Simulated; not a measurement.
# Mg2In4Ge8, PBE: a self-consistent calculation at fixed positions

Program: an electronic-structure code (development build), plane waves with its own PAW datasets. The cell is a known structure type with other elements put in, then strained and with its atoms displaced. It was generated, and needn't be a real material.

## Input

Lengths are in Å, energies in eV and positions fractional. Keys for the starting density, mixing and convergence are left out.

```yaml
crystal:
  lattice:
    - [0.009951, 5.221823, 5.231966]
    - [5.203718, 0.024391, 5.217527]
    - [5.217591, 5.221257, 0.010518]
  atoms:
    - { symbol: Mg, position: [0.993503, 0.008776, 0.995302] }
    - { symbol: Mg, position: [0.262239, 0.253231, 0.242774] }
    - { symbol: In, position: [0.631541, 0.617641, 0.626639] }
    - { symbol: In, position: [0.135861, 0.619269, 0.623092] }
    - { symbol: In, position: [0.635265, 0.637832, 0.110699] }
    - { symbol: In, position: [0.632742, 0.115895, 0.629612] }
    - { symbol: Ge, position: [0.390369, 0.378307, 0.385034] }
    - { symbol: Ge, position: [0.395949, 0.867234, 0.860116] }
    - { symbol: Ge, position: [0.373901, 0.391522, 0.842458] }
    - { symbol: Ge, position: [0.876286, 0.394361, 0.868775] }
    - { symbol: Ge, position: [0.846971, 0.383926, 0.385573] }
    - { symbol: Ge, position: [0.872133, 0.864003, 0.859559] }
    - { symbol: Ge, position: [0.392763, 0.833541, 0.385734] }
    - { symbol: Ge, position: [0.869391, 0.865503, 0.401205] }
kpoints:
  mp_grid: { grid: [3, 3, 3], shift: [0.0, 0.5, 0.0] }
magnetization:
  spin_polarized: false
scf:
  occupations: { method: fermi_dirac }
  lower_state_search: "off"
hamiltonian:
  pseudopotentials: { kind: paw }
  xc: pbe
basis:
  ecutwfc: 420
```

## Result

- Free energy: -60586.4115 eV per cell, -4327.6008 eV per atom (its zero depends on the PAW datasets)
- Energy extrapolated to zero smearing: -60586.2926 eV per cell
- Valence electrons: 184
- k-points at the start of the run: 14
- Spin: not polarised

Electrons near each atom are the smooth valence density's integral over a sphere (radii in Å: Mg 1.40, In 1.40, Ge 1.40). The spheres may overlap, only waves up to 11 Å⁻¹ are summed, and the values aren't ionic charges.

| Atom | Electrons |
|---|---|
| Mg 1 | 9.47 |
| Mg 2 | 9.37 |
| In 3 | 12.02 |
| In 4 | 12.09 |
| In 5 | 12.03 |
| In 6 | 12.04 |
| Ge 7 | 13.05 |
| Ge 8 | 13.07 |
| Ge 9 | 13.15 |
| Ge 10 | 13.12 |
| Ge 11 | 13.08 |
| Ge 12 | 13.21 |
| Ge 13 | 13.16 |
| Ge 14 | 13.08 |

Long-wave Fourier components of the smooth valence density, as its integral over the cell times exp(-iG·r), in electrons:

| h k l | d, Å | Re | Im |
|---|---|---|---|
| 1 1 1 | 6.035 | -13.6 | -12.7 |
| 1 0 0 | 6.020 | -11.6 | 12.7 |
| 0 0 1 | 6.019 | -12.6 | 14.9 |
| 0 1 0 | 5.997 | -13.2 | 13.0 |
| 1 1 0 | 5.219 | -0.10 | 0.94 |
| 1 0 1 | 5.209 | 3.12 | 0.93 |
| 0 1 1 | 5.206 | 0.55 | -0.45 |
| 2 1 1 | 3.696 | 16.2 | -1.94 |
| 1 1 2 | 3.691 | 16.9 | -1.01 |
| 1 0 -1 | 3.687 | 16.5 | -1.63 |
| 1 2 1 | 3.684 | 16.7 | -3.97 |
| 0 1 -1 | 3.678 | 17.0 | -0.81 |
| 1 -1 0 | 3.674 | 16.6 | 3.23 |
| 2 2 1 | 3.151 | 17.0 | -16.8 |

This state isn't known to be the ground state.
